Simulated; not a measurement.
# Mn2Se2, PBE: a self-consistent calculation at fixed positions

Program: an electronic-structure code (development build), plane waves with its own PAW datasets. The cell is a known structure type with other elements put in, then strained and with its atoms displaced. It was generated, and needn't be a real material.

## Input

Lengths are in Å, energies in eV and positions fractional. Keys for the starting density, mixing and convergence are left out.

```yaml
crystal:
  lattice:
    - [2.958215, 0.004618, -0.003847]
    - [0.005989, 3.827415, 0.004821]
    - [-0.008513, 0.008227, 6.519547]
  atoms:
    - { symbol: Mn, position: [0.998832, 0.509072, 0.448485] }
    - { symbol: Mn, position: [0.476765, 0.98851, 0.556713] }
    - { symbol: Se, position: [0.006601, 0.008087, 0.215108] }
    - { symbol: Se, position: [0.463728, 0.536815, 0.769445] }
kpoints:
  mp_grid: { grid: [6, 5, 3], shift: [0.0, 0.5, 0.0] }
magnetization:
  spin_polarized: false
scf:
  occupations: { method: fermi_dirac }
  lower_state_search: "off"
hamiltonian:
  pseudopotentials: { kind: paw }
  xc: pbe
basis:
  ecutwfc: 420
```

## Result

- Free energy: -18735.5022 eV per cell, -4683.8756 eV per atom (its zero depends on the PAW datasets)
- Energy extrapolated to zero smearing: -18735.3945 eV per cell
- Valence electrons: 62
- k-points at the start of the run: 46
- Spin: not polarised

Electrons near each atom are the smooth valence density's integral over a sphere (radii in Å: Mn 1.40, Se 1.40). The spheres may overlap, only waves up to 11 Å⁻¹ are summed, and the values aren't ionic charges.

| Atom | Electrons |
|---|---|
| Mn 1 | 14.83 |
| Mn 2 | 14.91 |
| Se 3 | 15.02 |
| Se 4 | 15.19 |

Long-wave Fourier components of the smooth valence density, as its integral over the cell times exp(-iG·r), in electrons:

| h k l | d, Å | Re | Im |
|---|---|---|---|
| 0 0 1 | 6.519 | -20.9 | 0.66 |
| 0 1 0 | 3.827 | 0.31 | 3.75 |
| 0 1 1 | 3.304 | -2.00 | -16.1 |
| 0 1 -1 | 3.297 | 4.52 | 13.7 |
| 0 0 2 | 3.260 | -4.35 | -2.66 |
| 1 0 0 | 2.958 | 0.37 | -4.33 |
| 1 0 -1 | 2.696 | -1.59 | 26.9 |
| 1 0 1 | 2.691 | 3.15 | -25.1 |
| 0 1 2 | 2.485 | -0.57 | -18.3 |
| 0 1 -2 | 2.479 | 0.56 | 16.8 |
| 1 1 0 | 2.344 | 0.92 | -2.34 |
| 1 -1 0 | 2.337 | -0.16 | 2.92 |
| 1 1 -1 | 2.206 | 18.2 | 1.13 |
| 1 1 1 | 2.205 | 18.2 | 1.12 |

This state isn't known to be the ground state.
